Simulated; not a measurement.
# CuO4Gd2, PBE: a self-consistent calculation at fixed positions

Program: an electronic-structure code (development build), plane waves with its own PAW datasets. The cell is a slab in vacuum. It was generated, and needn't be a real material.

## Input

Lengths are in Å, energies in eV and positions fractional. Keys for the starting density, mixing and convergence are left out.

```yaml
crystal:
  lattice:
    - [3.778057, 0.0, 0.0]
    - [0.108755, 3.912548, 0.0]
    - [0.0, 0.0, 15.927341]
  atoms:
    - { symbol: Cu, position: [0.249725, 0.268411, 0.214449] }
    - { symbol: O, position: [0.762862, 0.331202, 0.234045] }
    - { symbol: O, position: [0.316615, 0.803814, 0.232566] }
    - { symbol: O, position: [0.77368, 0.295737, 0.04837] }
    - { symbol: O, position: [0.297554, 0.74381, 0.032485] }
    - { symbol: Gd, position: [0.711668, 0.824144, 0.343037] }
    - { symbol: Gd, position: [0.793508, 0.730941, 0.120782] }
kpoints:
  mp_grid: { grid: [5, 5, 1], shift: [0.0, 0.5, 0.0] }
magnetization:
  spin_polarized: false
scf:
  occupations: { method: fermi_dirac }
  lower_state_search: "off"
hamiltonian:
  pseudopotentials: { kind: paw }
  xc: pbe
basis:
  ecutwfc: 420
```

## Result

- Free energy: -27544.1764 eV per cell, -3934.8823 eV per atom (its zero depends on the PAW datasets)
- Energy extrapolated to zero smearing: -27543.3818 eV per cell
- Valence electrons: 79
- k-points at the start of the run: 13
- Spin: not polarised

Electrons near each atom are the smooth valence density's integral over a sphere (radii in Å: Cu 1.40, O 0.95, Gd 1.40). The spheres may overlap, only waves up to 11 Å⁻¹ are summed, and the values aren't ionic charges.

| Atom | Electrons |
|---|---|
| Cu 1 | 19.25 |
| O 2 | 5.66 |
| O 3 | 5.66 |
| O 4 | 5.42 |
| O 5 | 5.33 |
| Gd 6 | 15.80 |
| Gd 7 | 16.00 |

Long-wave Fourier components of the smooth valence density, as its integral over the cell times exp(-iG·r), in electrons:

| h k l | d, Å | Re | Im |
|---|---|---|---|
| 0 0 1 | 15.927 | 20.1 | -59.7 |
| 0 0 2 | 7.964 | -23.1 | -17.1 |
| 0 0 3 | 5.309 | -1.19 | 2.90 |
| 0 0 4 | 3.982 | 3.06 | -2.42 |
| 0 1 0 | 3.913 | -0.14 | 8.51 |
| 0 1 1 | 3.800 | -3.78 | -0.85 |
| 0 1 -1 | 3.800 | -8.55 | 0.34 |
| 1 0 0 | 3.777 | -1.94 | 8.71 |
| 1 0 1 | 3.675 | 6.70 | 0.41 |
| 1 0 -1 | 3.675 | -0.55 | -3.23 |
| 0 1 2 | 3.512 | -6.33 | 18.5 |
| 0 1 -2 | 3.512 | 4.09 | 2.40 |
| 1 0 2 | 3.412 | -2.84 | 3.91 |
| 1 0 -2 | 3.412 | 6.99 | 14.3 |

This state isn't known to be the ground state.
